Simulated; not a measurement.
# O4Fe2H2, a composed functional: a self-consistent calculation at fixed positions

Program: an electronic-structure code (development build), plane waves with its own PAW datasets. The cell matches entry 1527237 of the Crystallography Open Database, at 0.988 times its volume per atom.

## Input

Lengths are in Å, energies in eV and positions fractional. Keys for the starting density, mixing and convergence are left out.

```yaml
crystal:
  lattice:
    - [1.53362849, 6.2241416, 0.0]
    - [1.53362849, -6.2241416, 0.0]
    - [0.0, 0.0, -3.85398848]
  atoms:
    - { symbol: O, position: [0.074, 0.926, 0.718] }
    - { symbol: O, position: [0.926, 0.074, 0.218] }
    - { symbol: O, position: [0.294, 0.706, 0.736] }
    - { symbol: O, position: [0.706, 0.294, 0.236] }
    - { symbol: Fe, position: [0.678, 0.322, 0.75] }
    - { symbol: Fe, position: [0.322, 0.678, 0.25] }
    - { symbol: H, position: [0.523, 0.477, 0.542] }
    - { symbol: H, position: [0.477, 0.523, 0.042] }
kpoints:
  mp_grid: { grid: [6, 6, 5], shift: [0.0, 0.0, 0.0] }
magnetization:
  spin_polarized: false
scf:
  occupations: { method: fermi_dirac }
  lower_state_search: "off"
hamiltonian:
  pseudopotentials: { kind: paw }
  xc: { exchange: slater, correlation: vwn5 }
basis:
  ecutwfc: 420
```

## Result

- Free energy: -11084.3273 eV per cell, -1385.5409 eV per atom (its zero depends on the PAW datasets)
- Energy extrapolated to zero smearing: -11084.1655 eV per cell
- Valence electrons: 58
- k-points at the start of the run: 39
- Spin: not polarised

Electrons near each atom are the smooth valence density's integral over a sphere (radii in Å: O 0.95, Fe 1.40, H 0.66). The spheres may overlap, only waves up to 11 Å⁻¹ are summed, and the values aren't ionic charges.

| Atom | Electrons |
|---|---|
| O 1 | 5.43 |
| O 2 | 5.43 |
| O 3 | 5.58 |
| O 4 | 5.58 |
| Fe 5 | 16.16 |
| Fe 6 | 16.16 |
| H 7 | 0.37 |
| H 8 | 0.37 |

Long-wave Fourier components of the smooth valence density, as its integral over the cell times exp(-iG·r), in electrons:

| h k l | d, Å | Re | Im |
|---|---|---|---|
| 1 -1 0 | 6.224 | -19.1 | 0.00 |
| 1 -1 1 | 3.277 | 21.0 | 1.34 |
| 1 -1 -1 | 3.277 | -21.0 | 1.34 |
| 2 -2 0 | 3.112 | -3.21 | 0.00 |
| 0 1 0 | 2.978 | -5.28 | 0.00 |
| 1 0 0 | 2.978 | -5.28 | 0.00 |
| 1 -2 0 | 2.466 | 25.7 | 0.00 |
| 2 -1 0 | 2.466 | 25.7 | 0.00 |
| 2 -2 1 | 2.421 | -5.60 | 2.37 |
| 2 -2 -1 | 2.421 | 5.60 | 2.37 |
| 0 1 1 | 2.357 | 7.40 | -1.15 |
| 0 1 -1 | 2.357 | -7.40 | -1.15 |
| 1 0 1 | 2.357 | -7.40 | 1.15 |
| 1 0 -1 | 2.357 | 7.40 | 1.15 |

This state isn't known to be the ground state.
